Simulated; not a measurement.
# PtSnHf, a composed functional: a self-consistent calculation at fixed positions

Program: an electronic-structure code (development build), plane waves with its own PAW datasets. The cell is strained, with displaced atoms. It was generated, and needn't be a real material.

## Input

Lengths are in Å, energies in eV and positions fractional. Keys for the starting density, mixing and convergence are left out.

```yaml
crystal:
  lattice:
    - [0.005572, 3.115139, 3.160163]
    - [3.203737, -0.004792, 3.170526]
    - [3.186765, 3.10853, 0.01218]
  atoms:
    - { symbol: Pt, position: [0.460711, 0.502411, 0.51543] }
    - { symbol: Sn, position: [0.049391, 0.93902, 0.962731] }
    - { symbol: Hf, position: [0.231376, 0.276693, 0.233814] }
kpoints:
  mp_grid: { grid: [3, 3, 3], shift: [0, 0, 0] }
magnetization:
  spin_polarized: false
scf:
  occupations: { method: fermi_dirac }
hamiltonian:
  pseudopotentials: { kind: paw }
  xc:
    exchange: pbe
    correlation: pbe
    exx: [{ coeff: 0.373, omega: 0.802 }, { coeff: 0.052 }]
basis:
  ecutwfc: 420
```

## Result

The hybrid ran on the mesh above. Its free energy and density were then corrected to a 5×5×5 mesh, by adding the change that a PBE run showed between the two meshes.

- Free energy: -34276.5041 eV per cell, -11425.5014 eV per atom (its zero depends on the PAW datasets)
- Valence electrons: 58
- k-points at the start of the run: 14
- Spin: not polarised

Electrons near each atom are the smooth valence density's integral over a sphere (radii in Å: Pt 1.40, Sn 1.40, Hf 1.40). The spheres may overlap, only waves up to 11 Å⁻¹ are summed, and the values aren't ionic charges.

| Atom | Electrons |
|---|---|
| Pt 1 | 17.15 |
| Sn 2 | 12.61 |
| Hf 3 | 24.32 |

Long-wave Fourier components of the smooth valence density, as the integral over the cell of the density times exp(-iG·r), in electrons:

| h k l | d, Å | Re | Im |
|---|---|---|---|
| 0 1 0 | 3.655 | -7.23 | -15.4 |
| 1 1 1 | 3.648 | -4.52 | 20.5 |
| 1 0 0 | 3.639 | -1.01 | -25.2 |
| 0 0 1 | 3.629 | -1.47 | -15.8 |
| 0 1 1 | 3.192 | 0.38 | 4.90 |
| 1 1 0 | 3.159 | 1.62 | 4.19 |
| 1 0 1 | 3.114 | 2.13 | -2.85 |
| 1 2 1 | 2.253 | 26.0 | 3.18 |
| 1 0 -1 | 2.238 | 26.1 | -0.34 |
| 1 -1 0 | 2.233 | 25.1 | 1.97 |
| 1 1 2 | 2.225 | 26.1 | 5.44 |
| 2 1 1 | 2.219 | 26.4 | 5.06 |
| 0 1 -1 | 2.217 | 26.3 | -2.09 |
| 0 2 1 | 1.924 | -0.53 | 16.1 |

This state isn't known to be the ground state.
